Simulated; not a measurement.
# B8Ge4Ca2, r2SCAN: a self-consistent calculation at fixed positions

Program: an electronic-structure code (development build), plane waves with its own PAW datasets. The cell is a known structure type with other elements put in, at an estimated volume, with no exact symmetry. It was generated, and needn't be a real material.

## Input

Lengths are in Å, energies in eV and positions fractional. Keys for the starting density, mixing and convergence are left out.

```yaml
crystal:
  lattice:
    - [5.48094991, -0.02196842, -0.0175541]
    - [-0.01487812, 3.72421343, 0.00774714]
    - [-1.39292252, 0.01973894, 6.81923069]
  atoms:
    - { symbol: B, position: [0.642242, 0.244846, 0.083685] }
    - { symbol: B, position: [0.345244, 0.72818, 0.917398] }
    - { symbol: B, position: [0.132111, 0.264542, 0.048053] }
    - { symbol: B, position: [0.879641, 0.737778, 0.93291] }
    - { symbol: Ge, position: [0.334072, 0.237921, 0.907494] }
    - { symbol: Ge, position: [0.646577, 0.72605, 0.115153] }
    - { symbol: Ca, position: [0.753692, 0.235462, 0.42794] }
    - { symbol: Ca, position: [0.266581, 0.754773, 0.569344] }
    - { symbol: B, position: [0.558091, 0.258625, 0.702253] }
    - { symbol: B, position: [0.471429, 0.751577, 0.309047] }
    - { symbol: B, position: [0.040557, 0.218413, 0.697599] }
    - { symbol: B, position: [0.953383, 0.743477, 0.295131] }
    - { symbol: Ge, position: [0.844648, 0.261196, 0.868398] }
    - { symbol: Ge, position: [0.157142, 0.719457, 0.119528] }
kpoints:
  mp_grid: { grid: [4, 5, 3], shift: [0.5, 0.0, 0.5] }
magnetization:
  spin_polarized: false
scf:
  occupations: { method: fermi_dirac, width: 0.0112 }
  lower_state_search: "off"
hamiltonian:
  pseudopotentials: { kind: paw }
  xc: r2scan
basis:
  ecutwfc: 500
```

## Result

- Free energy: -22070.5943 eV per cell, -1576.4710 eV per atom (its zero depends on the PAW datasets)
- Energy extrapolated to zero smearing: -22070.5933 eV per cell
- Valence electrons: 100
- k-points at the start of the run: 30
- Spin: not polarised

Electrons near each atom are the smooth valence density's integral over a sphere (radii in Å: B 1.15, Ge 1.40, Ca 1.40). The spheres may overlap, only waves up to 11 Å⁻¹ are summed, and the values aren't ionic charges.

| Atom | Electrons |
|---|---|
| B 1 | 3.64 |
| B 2 | 3.70 |
| B 3 | 4.21 |
| B 4 | 3.62 |
| Ge 5 | 15.38 |
| Ge 6 | 15.14 |
| Ca 7 | 9.15 |
| Ca 8 | 9.07 |
| B 9 | 3.10 |
| B 10 | 3.16 |
| B 11 | 3.28 |
| B 12 | 3.25 |
| Ge 13 | 15.26 |
| Ge 14 | 15.17 |

Long-wave Fourier components of the smooth valence density, as its integral over the cell times exp(-iG·r), in electrons:

| h k l | d, Å | Re | Im |
|---|---|---|---|
| 0 0 1 | 6.815 | 28.6 | -0.62 |
| 1 0 0 | 5.367 | -0.12 | -0.60 |
| 1 0 -1 | 4.707 | -5.00 | -4.22 |
| 1 0 1 | 3.853 | 4.72 | -0.54 |
| 0 1 0 | 3.724 | -3.11 | -0.24 |
| 0 0 2 | 3.407 | 12.3 | -0.33 |
| 0 1 1 | 3.274 | 21.0 | 1.44 |
| 0 1 -1 | 3.262 | -28.1 | -2.95 |
| 1 0 -2 | 3.184 | 6.72 | -6.54 |
| 1 -1 0 | 3.070 | -12.5 | 1.41 |
| 1 1 0 | 3.050 | 11.0 | -2.17 |
| 1 -1 -1 | 2.933 | 10.6 | -0.46 |
| 1 1 -1 | 2.908 | -15.0 | -1.13 |
| 2 0 -1 | 2.690 | 18.8 | -0.56 |

This state isn't known to be the ground state.
